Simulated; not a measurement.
# CoTi, PBE: a self-consistent calculation at fixed positions

Program: an electronic-structure code (development build), plane waves with its own PAW datasets. The cell is a known structure type with other elements put in, then strained and with its atoms displaced. It was generated, and needn't be a real material.

## Input

Lengths are in Å, energies in eV and positions fractional. Keys for the starting density, mixing and convergence are left out.

```yaml
crystal:
  lattice:
    - [2.937357, -0.004934, 0.003253]
    - [-0.004934, 2.952966, 0.011634]
    - [0.003647, 0.013043, 3.305368]
  atoms:
    - { symbol: Co, position: [0.995856, 0.017337, 0.989641] }
    - { symbol: Ti, position: [0.497538, 0.511388, 0.498173] }
kpoints:
  mp_grid: { grid: [6, 6, 5], shift: [0.0, 0.0, 0.5] }
magnetization:
  spin_polarized: false
scf:
  occupations: { method: gaussian, width: 0.012 }
  lower_state_search: "off"
hamiltonian:
  pseudopotentials: { kind: paw }
  xc: pbe
basis:
  ecutwfc: 420
```

## Result

- Free energy: -7626.4230 eV per cell, -3813.2115 eV per atom (its zero depends on the PAW datasets)
- Energy extrapolated to zero smearing: -7626.4227 eV per cell
- Valence electrons: 29
- k-points at the start of the run: 92
- Spin: not polarised

Electrons near each atom are the smooth valence density's integral over a sphere (radii in Å: Co 1.39, Ti 1.40). The spheres may overlap, only waves up to 11 Å⁻¹ are summed, and the values aren't ionic charges.

| Atom | Electrons |
|---|---|
| Co 1 | 16.70 |
| Ti 2 | 11.03 |

Long-wave Fourier components of the smooth valence density, as its integral over the cell times exp(-iG·r), in electrons:

| h k l | d, Å | Re | Im |
|---|---|---|---|
| 0 0 1 | 3.305 | 5.38 | 0.78 |
| 0 1 0 | 2.953 | 5.28 | -0.85 |
| 1 0 0 | 2.937 | 5.33 | 0.21 |
| 0 1 1 | 2.211 | 15.7 | -0.78 |
| 1 0 1 | 2.198 | 15.6 | 1.08 |
| 0 1 -1 | 2.193 | 15.4 | -2.22 |
| 1 0 -1 | 2.193 | 15.6 | -0.38 |
| 1 -1 0 | 2.086 | 14.8 | 1.77 |
| 1 1 0 | 2.079 | 14.8 | -1.10 |
| 1 -1 -1 | 1.767 | 4.40 | 0.29 |
| 1 1 1 | 1.766 | 4.41 | 0.03 |
| 1 -1 1 | 1.761 | 4.26 | 1.28 |
| 1 1 -1 | 1.754 | 4.31 | -0.97 |
| 0 0 2 | 1.653 | 11.4 | 1.11 |

This state isn't known to be the ground state.
